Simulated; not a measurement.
# Cd2Sn2Li4S8, a composed functional: a self-consistent calculation at fixed positions

Program: an electronic-structure code (development build), plane waves with its own PAW datasets. The cell is a known structure type with other elements put in, then strained and with its atoms displaced. It was generated, and needn't be a real material.

## Input

Lengths are in Å, energies in eV and positions fractional. Keys for the starting density, mixing and convergence are left out.

```yaml
crystal:
  lattice:
    - [7.974282, -0.134161, -0.254829]
    - [-0.118771, 7.200931, -0.029576]
    - [-0.209755, -0.027499, 6.501799]
  atoms:
    - { symbol: Cd, position: [0.991642, 0.851592, 0.364993] }
    - { symbol: Cd, position: [0.512958, 0.152186, 0.855498] }
    - { symbol: Sn, position: [0.495081, 0.825879, 0.344743] }
    - { symbol: Sn, position: [0.011248, 0.158979, 0.893627] }
    - { symbol: Li, position: [0.760916, 0.686128, 0.850592] }
    - { symbol: Li, position: [0.733321, 0.335184, 0.405904] }
    - { symbol: Li, position: [0.256615, 0.66905, 0.90289] }
    - { symbol: Li, position: [0.238111, 0.332196, 0.380686] }
    - { symbol: S, position: [0.985288, 0.873433, 0.790115] }
    - { symbol: S, position: [0.507834, 0.135398, 0.265566] }
    - { symbol: S, position: [0.73019, 0.666779, 0.236745] }
    - { symbol: S, position: [0.789158, 0.333368, 0.76016] }
    - { symbol: S, position: [0.269894, 0.70574, 0.274201] }
    - { symbol: S, position: [0.230055, 0.319486, 0.738044] }
    - { symbol: S, position: [0.507188, 0.832143, 0.714791] }
    - { symbol: S, position: [0.979112, 0.185997, 0.217702] }
kpoints:
  mp_grid: { grid: [3, 3, 3], shift: [0.5, 0.5, 0.5] }
magnetization:
  spin_polarized: false
scf:
  occupations: { method: gaussian, width: 0.1899 }
  lower_state_search: "off"
hamiltonian:
  pseudopotentials: { kind: paw }
  xc: { exchange: rpbe, correlation: lyp }
basis:
  ecutwfc: 420
```

## Result

- Free energy: -36662.6633 eV per cell, -2291.4165 eV per atom (its zero depends on the PAW datasets)
- Energy extrapolated to zero smearing: -36662.6633 eV per cell
- Valence electrons: 128
- k-points at the start of the run: 14
- Spin: not polarised

Electrons near each atom are the smooth valence density's integral over a sphere (radii in Å: Cd 1.40, Sn 1.40, Li 1.40, S 1.32). The spheres may overlap, only waves up to 11 Å⁻¹ are summed, and the values aren't ionic charges.

| Atom | Electrons |
|---|---|
| Cd 1 | 18.65 |
| Cd 2 | 18.68 |
| Sn 3 | 12.92 |
| Sn 4 | 12.88 |
| Li 5 | 2.85 |
| Li 6 | 2.79 |
| Li 7 | 2.56 |
| Li 8 | 2.67 |
| S 9 | 5.58 |
| S 10 | 5.46 |
| S 11 | 5.40 |
| S 12 | 5.46 |
| S 13 | 5.81 |
| S 14 | 5.42 |
| S 15 | 5.45 |
| S 16 | 5.59 |

Long-wave Fourier components of the smooth valence density, as the integral over the cell of the density times exp(-iG·r), in electrons:

| h k l | d, Å | Re | Im |
|---|---|---|---|
| 1 0 0 | 7.959 | 0.55 | 2.89 |
| 0 1 0 | 7.198 | 31.9 | 0.24 |
| 0 0 1 | 6.492 | 1.77 | -1.40 |
| 1 -1 0 | 5.430 | 0.21 | -3.98 |
| 1 1 0 | 5.251 | 0.87 | 4.76 |
| 1 0 -1 | 5.197 | -2.34 | 8.11 |
| 1 0 1 | 4.879 | -3.91 | -6.19 |
| 0 1 -1 | 4.845 | -29.0 | -24.2 |
| 0 1 1 | 4.797 | 32.6 | -25.1 |
| 1 -1 -1 | 4.242 | -5.46 | 6.69 |
| 1 1 -1 | 4.186 | 0.01 | 5.82 |
| 1 -1 1 | 4.092 | -1.80 | -3.67 |
| 1 1 1 | 3.987 | -5.88 | -9.06 |
| 2 0 0 | 3.979 | 42.4 | -0.11 |

This state isn't known to be the ground state.
